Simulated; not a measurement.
# Ba2Y2Ag2Eu6, a composed functional: a self-consistent calculation at fixed positions

Program: an electronic-structure code (development build), plane waves with its own PAW datasets. The cell is a known structure type with other elements put in, at an estimated volume. It was generated, and needn't be a real material.

## Input

Lengths are in Å, energies in eV and positions fractional. Keys for the starting density, mixing and convergence are left out.

```yaml
crystal:
  lattice:
    - [4.464625, 0.0, 0.0]
    - [2.232313, -7.406972, 0.0]
    - [0.0, 0.0, -11.303909]
  atoms:
    - { symbol: Ba, position: [0.75483, 0.49034, 0.75] }
    - { symbol: Ba, position: [0.24517, 0.50966, 0.25] }
    - { symbol: "Y", position: [0.0, 0.0, 0.0] }
    - { symbol: "Y", position: [0.0, 0.0, 0.5] }
    - { symbol: Ag, position: [0.46833, 0.06334, 0.75] }
    - { symbol: Ag, position: [0.53167, 0.93666, 0.25] }
    - { symbol: Eu, position: [0.36053, 0.27894, 0.94967] }
    - { symbol: Eu, position: [0.63947, 0.72106, 0.44967] }
    - { symbol: Eu, position: [0.63947, 0.72106, 0.05033] }
    - { symbol: Eu, position: [0.36053, 0.27894, 0.55033] }
    - { symbol: Eu, position: [0.07954, 0.84092, 0.75] }
    - { symbol: Eu, position: [0.92046, 0.15908, 0.25] }
kpoints:
  mp_grid: { grid: [4, 3, 2], shift: [0.0, 0.0, 0.0] }
magnetization:
  spin_polarized: false
scf:
  occupations: { method: fermi_dirac }
  lower_state_search: standard
hamiltonian:
  pseudopotentials: { kind: paw }
  xc: { exchange: r2scan, correlation: pbesol }
basis:
  ecutwfc: 500
```

## Result

- Free energy: -87605.0191 eV per cell, -7300.4183 eV per atom (its zero depends on the PAW datasets)
- Energy extrapolated to zero smearing: -87604.5253 eV per cell
- Valence electrons: 182
- k-points at the start of the run: 14 (the crystal's symmetry wasn't imposed)
- Spin: not polarised

Electrons near each atom are the smooth valence density's integral over a sphere (radii in Å: Ba 1.40, Y 1.40, Ag 1.40, Eu 1.40). The spheres may overlap, only waves up to 11 Å⁻¹ are summed, and the values aren't ionic charges.

| Atom | Electrons |
|---|---|
| Ba 1 | 7.46 |
| Ba 2 | 7.46 |
| Y 3 | 9.06 |
| Y 4 | 9.07 |
| Ag 5 | 18.28 |
| Ag 6 | 18.28 |
| Eu 7 | 14.81 |
| Eu 8 | 14.81 |
| Eu 9 | 14.81 |
| Eu 10 | 14.81 |
| Eu 11 | 14.89 |
| Eu 12 | 14.89 |

Long-wave Fourier components of the smooth valence density, as its integral over the cell times exp(-iG·r), in electrons:

| h k l | d, Å | Re | Im |
|---|---|---|---|
| 0 1 0 | 7.407 | 40.9 | 0.00 |
| 0 1 1 | 6.195 | 7.70 | 0.00 |
| 0 1 -1 | 6.195 | -7.70 | 0.00 |
| 0 0 2 | 5.652 | -13.3 | 0.00 |
| 0 1 2 | 4.493 | -23.4 | 0.00 |
| 0 1 -2 | 4.493 | -23.4 | 0.00 |
| 1 1 0 | 4.275 | -25.1 | 0.00 |
| 1 0 0 | 4.275 | -25.1 | 0.00 |
| 1 1 1 | 3.998 | -18.5 | 0.00 |
| 1 1 -1 | 3.998 | 18.5 | 0.00 |
| 1 0 1 | 3.998 | 18.5 | 0.00 |
| 1 0 -1 | 3.998 | -18.5 | 0.00 |
| 0 2 0 | 3.704 | -9.52 | 0.00 |
| 0 2 1 | 3.519 | -5.64 | 0.00 |

This state isn't known to be the ground state.
